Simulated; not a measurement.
# BaMoP2O7, a composed functional: a self-consistent calculation at fixed positions

Program: an electronic-structure code (development build), plane waves with its own PAW datasets. The cell is a crystal's, with a point defect. It was generated, and needn't be a real material.

## Input

Lengths are in Å, energies in eV and positions fractional. Keys for the starting density, mixing and convergence are left out.

```yaml
crystal:
  lattice:
    - [3.98421, 2.614381, 0.054268]
    - [3.961458, -2.57897, 0.006942]
    - [0.571939, -0.067062, -7.765514]
  atoms:
    - { symbol: Ba, position: [0.009027, 0.008678, 0.995245] }
    - { symbol: Mo, position: [0.00428, 0.986155, 0.505336] }
    - { symbol: P, position: [0.633056, 0.634113, 0.70293] }
    - { symbol: P, position: [0.372236, 0.385151, 0.292255] }
    - { symbol: O, position: [0.303182, 0.743334, 0.69164] }
    - { symbol: O, position: [0.24125, 0.711956, 0.311644] }
    - { symbol: O, position: [0.7821, 0.283253, 0.693418] }
    - { symbol: O, position: [0.772648, 0.763637, 0.570867] }
    - { symbol: O, position: [0.239448, 0.232241, 0.43974] }
    - { symbol: O, position: [0.694175, 0.674381, 0.889883] }
    - { symbol: O, position: [0.324379, 0.317799, 0.108167] }
kpoints:
  mp_grid: { grid: [4, 4, 3], shift: [0.0, 0.5, 0.5] }
magnetization:
  spin_polarized: false
scf:
  occupations: { method: fermi_dirac, width: 0.0419 }
  lower_state_search: "off"
hamiltonian:
  pseudopotentials: { kind: paw }
  xc: { exchange: b88, correlation: lyp }
basis:
  ecutwfc: 420
```

## Result

- Free energy: -16446.8114 eV per cell, -1495.1647 eV per atom (its zero depends on the PAW datasets)
- Energy extrapolated to zero smearing: -16446.7787 eV per cell
- Valence electrons: 76
- k-points at the start of the run: 24
- Spin: not polarised

Electrons near each atom are the smooth valence density's integral over a sphere (radii in Å: Ba 1.40, Mo 1.40, P 1.39, O 0.95). The spheres may overlap, only waves up to 11 Å⁻¹ are summed, and the values aren't ionic charges.

| Atom | Electrons |
|---|---|
| Ba 1 | 7.34 |
| Mo 2 | 13.15 |
| P 3 | 10.97 |
| P 4 | 8.89 |
| O 5 | 6.06 |
| O 6 | 6.07 |
| O 7 | 5.99 |
| O 8 | 6.14 |
| O 9 | 5.93 |
| O 10 | 5.89 |
| O 11 | 5.87 |

Long-wave Fourier components of the smooth valence density, as its integral over the cell times exp(-iG·r), in electrons:

| h k l | d, Å | Re | Im |
|---|---|---|---|
| 0 0 1 | 7.769 | -14.4 | 6.44 |
| 1 0 0 | 4.364 | 8.30 | -5.30 |
| 0 1 0 | 4.324 | 5.53 | 5.72 |
| 1 1 0 | 3.964 | 12.4 | -1.45 |
| 0 0 2 | 3.884 | 7.88 | -3.88 |
| 0 1 1 | 3.863 | -15.6 | -2.61 |
| 1 0 1 | 3.840 | -25.5 | 2.42 |
| 1 0 -1 | 3.771 | 10.5 | 1.75 |
| 0 1 -1 | 3.699 | 1.68 | -3.29 |
| 1 1 1 | 3.629 | 7.13 | 3.46 |
| 1 1 -1 | 3.441 | -17.8 | -4.10 |
| 0 1 2 | 2.966 | 10.9 | -3.69 |
| 1 0 2 | 2.932 | 15.0 | 2.43 |
| 1 0 -2 | 2.872 | 9.82 | 1.67 |

This state isn't known to be the ground state.
